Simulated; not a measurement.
# Pb2Ni3S2Ag2Au2Sb2, BLYP: a self-consistent calculation at fixed positions

Program: an electronic-structure code (development build), plane waves with its own PAW datasets. The cell is a stack of two films. It was generated, and needn't be a real material.

## Input

Lengths are in Å, energies in eV and positions fractional. Keys for the starting density, mixing and convergence are left out.

```yaml
crystal:
  lattice:
    - [5.311126, -0.002288, 0.002653]
    - [-2.657542, 4.603237, -0.002536]
    - [0.006285, -0.00331, 12.595524]
  atoms:
    - { symbol: Pb, position: [0.613511, 0.413915, 0.06388] }
    - { symbol: Pb, position: [0.024012, 0.119251, 0.28377] }
    - { symbol: Ni, position: [0.122856, 0.884235, 0.083594] }
    - { symbol: Ni, position: [0.980338, 0.586856, 0.275026] }
    - { symbol: Ni, position: [0.128173, 0.415714, 0.062077] }
    - { symbol: S, position: [0.401865, 0.803326, 0.173792] }
    - { symbol: S, position: [0.542271, 0.366194, 0.385378] }
    - { symbol: Ag, position: [0.578091, 0.013069, 0.470855] }
    - { symbol: Ag, position: [0.93461, 0.691136, 0.743453] }
    - { symbol: Au, position: [0.942742, 0.718431, 0.552776] }
    - { symbol: Au, position: [0.265534, 0.334766, 0.798938] }
    - { symbol: Sb, position: [0.620352, 0.044443, 0.676784] }
    - { symbol: Sb, position: [0.929098, 0.725239, 0.937527] }
kpoints:
  mp_grid: { grid: [4, 4, 2], shift: [0.5, 0.0, 0.0] }
magnetization:
  spin_polarized: false
scf:
  occupations: { method: fermi_dirac }
  lower_state_search: "off"
hamiltonian:
  pseudopotentials: { kind: paw }
  xc: blyp
basis:
  ecutwfc: 420
```

## Result

- Free energy: -97786.9466 eV per cell, -7522.0728 eV per atom (its zero depends on the PAW datasets)
- Energy extrapolated to zero smearing: -97786.8388 eV per cell
- Valence electrons: 200
- k-points at the start of the run: 16
- Spin: not polarised

Electrons near each atom are the smooth valence density's integral over a sphere (radii in Å: Pb 1.40, Ni 1.38, S 1.32, Ag 1.40, Au 1.40, Sb 1.40). The spheres may overlap, only waves up to 11 Å⁻¹ are summed, and the values aren't ionic charges.

| Atom | Electrons |
|---|---|
| Pb 1 | 12.41 |
| Pb 2 | 12.01 |
| Ni 3 | 18.40 |
| Ni 4 | 17.51 |
| Ni 5 | 17.54 |
| S 6 | 5.48 |
| S 7 | 5.35 |
| Ag 8 | 18.16 |
| Ag 9 | 18.26 |
| Au 10 | 17.78 |
| Au 11 | 17.63 |
| Sb 12 | 12.90 |
| Sb 13 | 13.79 |

Long-wave Fourier components of the smooth valence density, as its integral over the cell times exp(-iG·r), in electrons:

| h k l | d, Å | Re | Im |
|---|---|---|---|
| 0 0 1 | 12.595 | 12.8 | -3.04 |
| 0 0 2 | 6.298 | -0.68 | -21.0 |
| 0 1 0 | 4.602 | -9.63 | 22.7 |
| 1 -1 0 | 4.602 | -9.09 | -39.5 |
| 1 0 0 | 4.598 | 48.3 | 0.12 |
| 1 -1 1 | 4.324 | 25.5 | 8.59 |
| 0 1 -1 | 4.323 | -22.1 | -5.92 |
| 0 1 1 | 4.322 | -33.4 | -2.48 |
| 1 -1 -1 | 4.321 | 16.2 | -20.4 |
| 1 0 1 | 4.320 | 12.6 | -41.2 |
| 1 0 -1 | 4.319 | 31.0 | -21.5 |
| 0 0 3 | 4.199 | 4.89 | -31.3 |
| 1 -1 2 | 3.718 | -14.9 | 7.10 |
| 0 1 -2 | 3.717 | -1.48 | 12.5 |

This state isn't known to be the ground state.
